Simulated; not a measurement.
# AsSc, r2SCAN: a self-consistent calculation at fixed positions

Program: an electronic-structure code (development build), plane waves with its own PAW datasets. The cell matches entry 1527138 of the Crystallography Open Database, at 1.044 times its volume per atom.

## Input

Lengths are in Å, energies in eV and positions fractional. Keys for the starting density, mixing and convergence are left out.

```yaml
crystal:
  lattice:
    - [0.0, 2.771691, 2.771691]
    - [2.771691, 0.0, 2.771691]
    - [2.771691, 2.771691, 0.0]
  atoms:
    - { symbol: As, position: [0.5, 0.5, 0.5] }
    - { symbol: Sc, position: [0.0, 0.0, 0.0] }
kpoints:
  mp_grid: { grid: [6, 6, 6], shift: [0.0, 0.0, 0.0] }
magnetization:
  spin_polarized: false
scf:
  occupations: { method: fermi_dirac }
  lower_state_search: "off"
hamiltonian:
  pseudopotentials: { kind: paw }
  xc: r2scan
basis:
  ecutwfc: 500
```

## Result

- Free energy: -7008.3648 eV per cell, -3504.1824 eV per atom (its zero depends on the PAW datasets)
- Energy extrapolated to zero smearing: -7008.3611 eV per cell
- Valence electrons: 26
- k-points at the start of the run: 16
- Spin: not polarised

Electrons near each atom are the smooth valence density's integral over a sphere (radii in Å: As 1.40, Sc 1.40). The spheres may overlap, only waves up to 11 Å⁻¹ are summed, and the values aren't ionic charges.

| Atom | Electrons |
|---|---|
| As 1 | 14.30 |
| Sc 2 | 9.44 |

Long-wave Fourier components of the smooth valence density, as its integral over the cell times exp(-iG·r), in electrons:

| h k l | d, Å | Re | Im |
|---|---|---|---|
| 0 0 1 | 3.200 | -3.99 | 0.00 |
| 0 1 0 | 3.200 | -3.99 | 0.00 |
| 1 0 0 | 3.200 | -3.99 | 0.00 |
| 1 1 1 | 3.200 | -3.99 | 0.00 |
| 0 1 1 | 2.772 | 15.4 | 0.00 |
| 1 0 1 | 2.772 | 15.4 | 0.00 |
| 1 1 0 | 2.772 | 15.4 | 0.00 |
| 0 1 -1 | 1.960 | 10.9 | 0.00 |
| 1 0 -1 | 1.960 | 10.9 | 0.00 |
| 1 1 2 | 1.960 | 10.9 | 0.00 |
| 1 2 1 | 1.960 | 10.9 | 0.00 |
| 1 -1 0 | 1.960 | 10.9 | 0.00 |
| 2 1 1 | 1.960 | 10.9 | 0.00 |
| 0 1 2 | 1.671 | -2.72 | 0.00 |

This state isn't known to be the ground state.
